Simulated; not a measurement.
# I4Ag2Cu2, r2SCAN with spin-orbit coupling: a self-consistent calculation at fixed positions

Program: an electronic-structure code (development build), plane waves with its own PAW datasets. The cell is a known structure type with other elements put in, at an estimated volume. It was generated, and needn't be a real material.

## Input

Lengths are in Å, energies in eV and positions fractional. Keys for the starting density, mixing and convergence are left out.

```yaml
crystal:
  lattice:
    - [0.0, 6.338495, 0.0]
    - [6.338495, 0.0, 0.0]
    - [3.169247, 3.169247, -6.303245]
  atoms:
    - { symbol: I, position: [0.375, 0.355, 0.75] }
    - { symbol: I, position: [0.645, 0.125, 0.25] }
    - { symbol: I, position: [0.875, 0.895, 0.75] }
    - { symbol: I, position: [0.105, 0.625, 0.25] }
    - { symbol: Ag, position: [0.5, 0.5, 0.0] }
    - { symbol: Ag, position: [0.25, 0.75, 0.5] }
    - { symbol: Cu, position: [0.0, 0.0, 0.0] }
    - { symbol: Cu, position: [0.75, 0.25, 0.5] }
kpoints:
  mp_grid: { grid: [3, 3, 3], shift: [0.0, 0.0, 0.0] }
magnetization:
  noncollinear: true
  spin_orbit: true
scf:
  occupations: { method: gaussian, width: 0.0182 }
hamiltonian:
  pseudopotentials: { kind: paw_fr }
  xc: r2scan
basis:
  ecutwfc: 500
```

## Result

- Free energy: -58517.5292 eV per cell, -7314.6911 eV per atom (its zero depends on the PAW datasets)
- Energy extrapolated to zero smearing: -58517.5292 eV per cell
- Valence electrons: 144
- k-points at the start of the run: 6
- Spin: spinor wavefunctions, with every site's spin moment under 0.01 μB

Electrons near each atom are the smooth valence density's integral over a sphere (radii in Å: I 1.40, Ag 1.40, Cu 1.40). The spheres may overlap, only waves up to 11 Å⁻¹ are summed, and the values aren't ionic charges.

| Atom | Electrons |
|---|---|
| I 1 | 15.16 |
| I 2 | 15.16 |
| I 3 | 15.16 |
| I 4 | 15.16 |
| Ag 5 | 18.01 |
| Ag 6 | 18.01 |
| Cu 7 | 18.35 |
| Cu 8 | 18.35 |

Long-wave Fourier components of the smooth valence density, as its integral over the cell times exp(-iG·r), in electrons:

| h k l | d, Å | Re | Im |
|---|---|---|---|
| 0 1 0 | 5.663 | 3.28 | -3.28 |
| 0 1 1 | 5.663 | 3.28 | 3.28 |
| 1 0 0 | 5.663 | 3.28 | 3.28 |
| 1 0 1 | 5.663 | 3.28 | -3.28 |
| 1 1 2 | 3.653 | 60.0 | -46.5 |
| 1 -1 1 | 3.653 | 60.0 | 46.5 |
| 1 -1 -1 | 3.653 | 60.0 | -46.5 |
| 1 1 0 | 3.653 | 60.0 | 46.5 |
| 0 1 2 | 3.502 | -0.46 | 0.46 |
| 0 1 -1 | 3.502 | -0.46 | -0.46 |
| 1 0 2 | 3.502 | -0.46 | -0.46 |
| 1 0 -1 | 3.502 | -0.46 | 0.46 |
| 0 2 1 | 3.169 | 14.6 | 0.00 |
| 2 0 1 | 3.169 | 14.6 | 0.00 |

This state isn't known to be the ground state.
